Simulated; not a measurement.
# Se2Pr2F2, PBE: a self-consistent calculation at fixed positions

Program: an electronic-structure code (development build), plane waves with its own PAW datasets. The cell is a known structure type with other elements put in, then strained and with its atoms displaced. It was generated, and needn't be a real material.

## Input

Lengths are in Å, energies in eV and positions fractional. Keys for the starting density, mixing and convergence are left out.

```yaml
crystal:
  lattice:
    - [4.095047, -0.195992, -0.079693]
    - [-0.195992, 4.020893, -0.003682]
    - [-0.139423, -0.006441, 6.936436]
  atoms:
    - { symbol: Se, position: [0.280551, 0.260683, 0.663527] }
    - { symbol: Se, position: [0.739694, 0.739995, 0.343573] }
    - { symbol: Pr, position: [0.222475, 0.274126, 0.230635] }
    - { symbol: Pr, position: [0.744904, 0.744224, 0.751188] }
    - { symbol: F, position: [0.751868, 0.228958, 0.977995] }
    - { symbol: F, position: [0.266381, 0.810027, 0.977643] }
kpoints:
  mp_grid: { grid: [5, 5, 3], shift: [0.5, 0.0, 0.5] }
magnetization:
  spin_polarized: false
scf:
  occupations: { method: fermi_dirac }
  lower_state_search: "off"
hamiltonian:
  pseudopotentials: { kind: paw }
  xc: pbe
basis:
  ecutwfc: 420
```

## Result

- Free energy: -26433.2820 eV per cell, -4405.5470 eV per atom (its zero depends on the PAW datasets)
- Energy extrapolated to zero smearing: -26432.8053 eV per cell
- Valence electrons: 72
- k-points at the start of the run: 38
- Spin: not polarised

Electrons near each atom are the smooth valence density's integral over a sphere (radii in Å: Se 1.40, Pr 1.40, F 0.96). The spheres may overlap, only waves up to 11 Å⁻¹ are summed, and the values aren't ionic charges.

| Atom | Electrons |
|---|---|
| Se 1 | 15.23 |
| Se 2 | 15.22 |
| Pr 3 | 10.35 |
| Pr 4 | 10.43 |
| F 5 | 6.70 |
| F 6 | 6.69 |

Long-wave Fourier components of the smooth valence density, as the integral over the cell of the density times exp(-iG·r), in electrons:

| h k l | d, Å | Re | Im |
|---|---|---|---|
| 0 0 1 | 6.932 | -1.24 | 2.32 |
| 1 0 0 | 4.078 | -2.77 | 0.36 |
| 0 1 0 | 4.007 | -0.06 | -0.29 |
| 1 0 -1 | 3.578 | -5.31 | 1.54 |
| 0 1 -1 | 3.476 | -3.20 | -2.67 |
| 0 0 2 | 3.466 | -12.1 | 2.14 |
| 0 1 1 | 3.462 | 10.5 | -0.45 |
| 1 0 1 | 3.456 | 7.92 | -4.02 |
| 1 -1 0 | 3.007 | 22.1 | -0.26 |
| 1 -1 -1 | 2.785 | -23.6 | 1.15 |
| 1 -1 1 | 2.733 | -17.7 | -0.75 |
| 1 1 0 | 2.730 | -19.9 | -0.89 |
| 1 0 -2 | 2.695 | 19.4 | -0.23 |
| 0 1 -2 | 2.628 | 22.9 | -0.54 |

This state isn't known to be the ground state. Spin polarisation was switched off, and a magnetic state may lie much lower.
